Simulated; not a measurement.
# Ir2CB2Cs, PBE: a self-consistent calculation at fixed positions

Program: an electronic-structure code (development build), plane waves with its own PAW datasets. The cell is a known structure type with other elements put in, at an estimated volume. It was generated, and needn't be a real material.

## Input

Lengths are in Å, energies in eV and positions fractional. Keys for the starting density, mixing and convergence are left out.

```yaml
crystal:
  lattice:
    - [0.0, 4.06094, 0.0]
    - [4.06094, 0.0, 0.0]
    - [2.03047, 2.03047, -5.463647]
  atoms:
    - { symbol: Ir, position: [0.75, 0.25, 0.5] }
    - { symbol: Ir, position: [0.25, 0.75, 0.5] }
    - { symbol: C, position: [0.0, 0.0, 0.0] }
    - { symbol: B, position: [0.145, 0.145, 0.71] }
    - { symbol: B, position: [0.855, 0.855, 0.29] }
    - { symbol: Cs, position: [0.5, 0.5, 0.0] }
kpoints:
  mp_grid: { grid: [5, 5, 4], shift: [0.0, 0.0, 0.0] }
magnetization:
  spin_polarized: false
scf:
  occupations: { method: fermi_dirac }
  lower_state_search: "off"
hamiltonian:
  pseudopotentials: { kind: paw }
  xc: pbe
basis:
  ecutwfc: 420
```

## Result

- Free energy: -30101.0525 eV per cell, -5016.8421 eV per atom (its zero depends on the PAW datasets)
- Energy extrapolated to zero smearing: -30100.9703 eV per cell
- Valence electrons: 53
- k-points at the start of the run: 33
- Spin: not polarised

Electrons near each atom are the smooth valence density's integral over a sphere (radii in Å: Ir 1.40, C 1.06, B 1.15, Cs 1.40). The spheres may overlap, only waves up to 11 Å⁻¹ are summed, and the values aren't ionic charges.

| Atom | Electrons |
|---|---|
| Ir 1 | 15.93 |
| Ir 2 | 15.93 |
| C 3 | 3.80 |
| B 4 | 3.05 |
| B 5 | 3.05 |
| Cs 6 | 6.81 |

Long-wave Fourier components of the smooth valence density, as its integral over the cell times exp(-iG·r), in electrons:

| h k l | d, Å | Re | Im |
|---|---|---|---|
| 0 0 1 | 5.464 | -20.1 | 0.00 |
| 0 1 0 | 3.807 | 0.63 | 0.00 |
| 0 1 1 | 3.807 | 0.63 | 0.00 |
| 1 0 0 | 3.807 | 0.63 | 0.00 |
| 1 0 1 | 3.807 | 0.63 | 0.00 |
| 1 1 1 | 2.872 | -11.6 | 0.00 |
| 1 -1 0 | 2.872 | -11.6 | 0.00 |
| 0 0 2 | 2.732 | 20.3 | 0.00 |
| 0 1 2 | 2.712 | -2.36 | 0.00 |
| 0 1 -1 | 2.712 | -2.36 | 0.00 |
| 1 0 2 | 2.712 | -2.36 | 0.00 |
| 1 0 -1 | 2.712 | -2.36 | 0.00 |
| 1 1 0 | 2.542 | 19.8 | 0.00 |
| 1 1 2 | 2.542 | 19.8 | 0.00 |

This state isn't known to be the ground state.
